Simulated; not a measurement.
# CaCrO3, PBE with spin-orbit coupling: a self-consistent calculation at fixed positions

Program: an electronic-structure code (development build), plane waves with its own PAW datasets. The cell is a known structure type with other elements put in, at an estimated volume. It was generated, and needn't be a real material.

## Input

Lengths are in Å, energies in eV and positions fractional. Keys for the starting density, mixing and convergence are left out.

```yaml
crystal:
  lattice:
    - [3.82665658, 0.0, 0.0]
    - [0.0, 3.82665658, 0.0]
    - [0.0, 0.0, 3.82665658]
  atoms:
    - { symbol: Ca, position: [0.0, 0.0, 0.0] }
    - { symbol: Cr, position: [0.5, 0.5, 0.5], spin: 3, spin_axis: [0.07786, 0.39637, 0.91478] }
    - { symbol: O, position: [0.0, 0.5, 0.5] }
    - { symbol: O, position: [0.5, 0.0, 0.5] }
    - { symbol: O, position: [0.5, 0.5, 0.0] }
kpoints:
  mp_grid: { grid: [5, 5, 5], shift: [0.0, 0.0, 0.0] }
magnetization:
  noncollinear: true
  spin_orbit: true
scf:
  occupations: { method: fermi_dirac }
hamiltonian:
  pseudopotentials: { kind: paw_fr }
  xc: pbe
basis:
  ecutwfc: 420
```

## Result

- Free energy: -6901.3677 eV per cell, -1380.2735 eV per atom (its zero depends on the PAW datasets)
- Energy extrapolated to zero smearing: -6901.3044 eV per cell
- Valence electrons: 42
- k-points at the start of the run: 63
- Spin: spinor wavefunctions
- Total spin moment of the cell: about (0.1, 0.8, 1.8) μB

Electrons near each atom are the smooth valence density's integral over a sphere (radii in Å: Ca 1.40, Cr 1.40, O 0.95). The spheres may overlap, only waves up to 11 Å⁻¹ are summed, and the values aren't ionic charges. The spin moments are the program's own, under a smooth weight round each atom that overlaps its neighbours', so an atom can show some of a neighbour's spin and they needn't add up to the total.

| Atom | Electrons | Spin moment (x, y, z), μB |
|---|---|---|
| Ca 1 | 8.36 | 0.00, 0.00, 0.01 |
| Cr 2 | 14.63 | 0.13, 0.67, 1.54 |
| O 3 | 5.70 | 0.02, 0.09, 0.21 |
| O 4 | 5.70 | 0.02, 0.09, 0.21 |
| O 5 | 5.70 | 0.02, 0.09, 0.21 |

Long-wave Fourier components of the smooth valence density, as the integral over the cell of the density times exp(-iG·r), in electrons:

| h k l | d, Å | Re | Im |
|---|---|---|---|
| 0 0 1 | 3.827 | -8.93 | 0.00 |
| 0 1 0 | 3.827 | -8.93 | 0.00 |
| 1 0 0 | 3.827 | -8.93 | 0.00 |
| 0 1 1 | 2.706 | 9.48 | 0.00 |
| 0 1 -1 | 2.706 | 9.48 | 0.00 |
| 1 0 1 | 2.706 | 9.48 | 0.00 |
| 1 0 -1 | 2.706 | 9.48 | 0.00 |
| 1 1 0 | 2.706 | 9.48 | 0.00 |
| 1 -1 0 | 2.706 | 9.48 | 0.00 |
| 1 1 1 | 2.209 | 7.16 | 0.00 |
| 1 1 -1 | 2.209 | 7.16 | 0.00 |
| 1 -1 1 | 2.209 | 7.16 | 0.00 |
| 1 -1 -1 | 2.209 | 7.16 | 0.00 |
| 0 0 2 | 1.913 | 18.0 | 0.00 |

This state isn't known to be the ground state.
